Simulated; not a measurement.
# Cl2Sr3O5Co2, PBE: a self-consistent calculation at fixed positions

Program: an electronic-structure code (development build), plane waves with its own PAW datasets. The cell matches entry 1525986 of the Crystallography Open Database, at 1.006 times its volume per atom.

## Input

Lengths are in Å, energies in eV and positions fractional. Keys for the starting density, mixing and convergence are left out.

```yaml
crystal:
  lattice:
    - [0.0, 3.897941, 0.0]
    - [3.897941, 0.0, 0.0]
    - [1.948971, 1.948971, -11.960024]
  atoms:
    - { symbol: Cl, position: [0.29297, 0.29297, 0.41406] }
    - { symbol: Cl, position: [0.70703, 0.70703, 0.58594] }
    - { symbol: Sr, position: [0.15625, 0.15625, 0.6875] }
    - { symbol: Sr, position: [0.84375, 0.84375, 0.3125] }
    - { symbol: Sr, position: [0.0, 0.0, 0.0] }
    - { symbol: O, position: [0.5, 0.5, 0.0] }
    - { symbol: O, position: [0.08984, 0.58984, 0.82032] }
    - { symbol: O, position: [0.58984, 0.08984, 0.82032] }
    - { symbol: O, position: [0.91016, 0.41016, 0.17968] }
    - { symbol: O, position: [0.41016, 0.91016, 0.17968] }
    - { symbol: Co, position: [0.41992, 0.41992, 0.16016] }
    - { symbol: Co, position: [0.58008, 0.58008, 0.83984] }
kpoints:
  mp_grid: { grid: [5, 5, 2], shift: [0.0, 0.0, 0.0] }
magnetization:
  spin_polarized: false
scf:
  occupations: { method: gaussian, width: 0.0245 }
  lower_state_search: "off"
hamiltonian:
  pseudopotentials: { kind: paw }
  xc: pbe
basis:
  ecutwfc: 420
```

## Result

- Free energy: -25891.6301 eV per cell, -2157.6358 eV per atom (its zero depends on the PAW datasets)
- Energy extrapolated to zero smearing: -25891.6279 eV per cell
- Valence electrons: 108
- k-points at the start of the run: 18
- Spin: not polarised

Electrons near each atom are the smooth valence density's integral over a sphere (radii in Å: Cl 1.28, Sr 1.40, O 0.95, Co 1.39). The spheres may overlap, only waves up to 11 Å⁻¹ are summed, and the values aren't ionic charges.

| Atom | Electrons |
|---|---|
| Cl 1 | 6.27 |
| Cl 2 | 6.27 |
| Sr 3 | 8.12 |
| Sr 4 | 8.12 |
| Sr 5 | 7.98 |
| O 6 | 5.64 |
| O 7 | 5.65 |
| O 8 | 5.65 |
| O 9 | 5.65 |
| O 10 | 5.65 |
| Co 11 | 17.18 |
| Co 12 | 17.18 |

Long-wave Fourier components of the smooth valence density, as its integral over the cell times exp(-iG·r), in electrons:

| h k l | d, Å | Re | Im |
|---|---|---|---|
| 0 0 1 | 11.960 | 24.4 | 0.00 |
| 0 0 2 | 5.980 | -19.6 | 0.00 |
| 0 0 3 | 3.987 | -24.7 | 0.00 |
| 0 1 0 | 3.847 | -19.1 | 0.00 |
| 0 1 1 | 3.847 | -19.1 | 0.00 |
| 1 0 0 | 3.847 | -19.1 | 0.00 |
| 1 0 1 | 3.847 | -19.1 | 0.00 |
| 0 1 2 | 3.502 | -5.66 | 0.00 |
| 0 1 -1 | 3.502 | -5.66 | 0.00 |
| 1 0 2 | 3.502 | -5.66 | 0.00 |
| 1 0 -1 | 3.502 | -5.66 | 0.00 |
| 0 1 3 | 3.022 | 15.1 | 0.00 |
| 0 1 -2 | 3.022 | 15.1 | 0.00 |
| 1 0 3 | 3.022 | 15.1 | 0.00 |

This state isn't known to be the ground state.
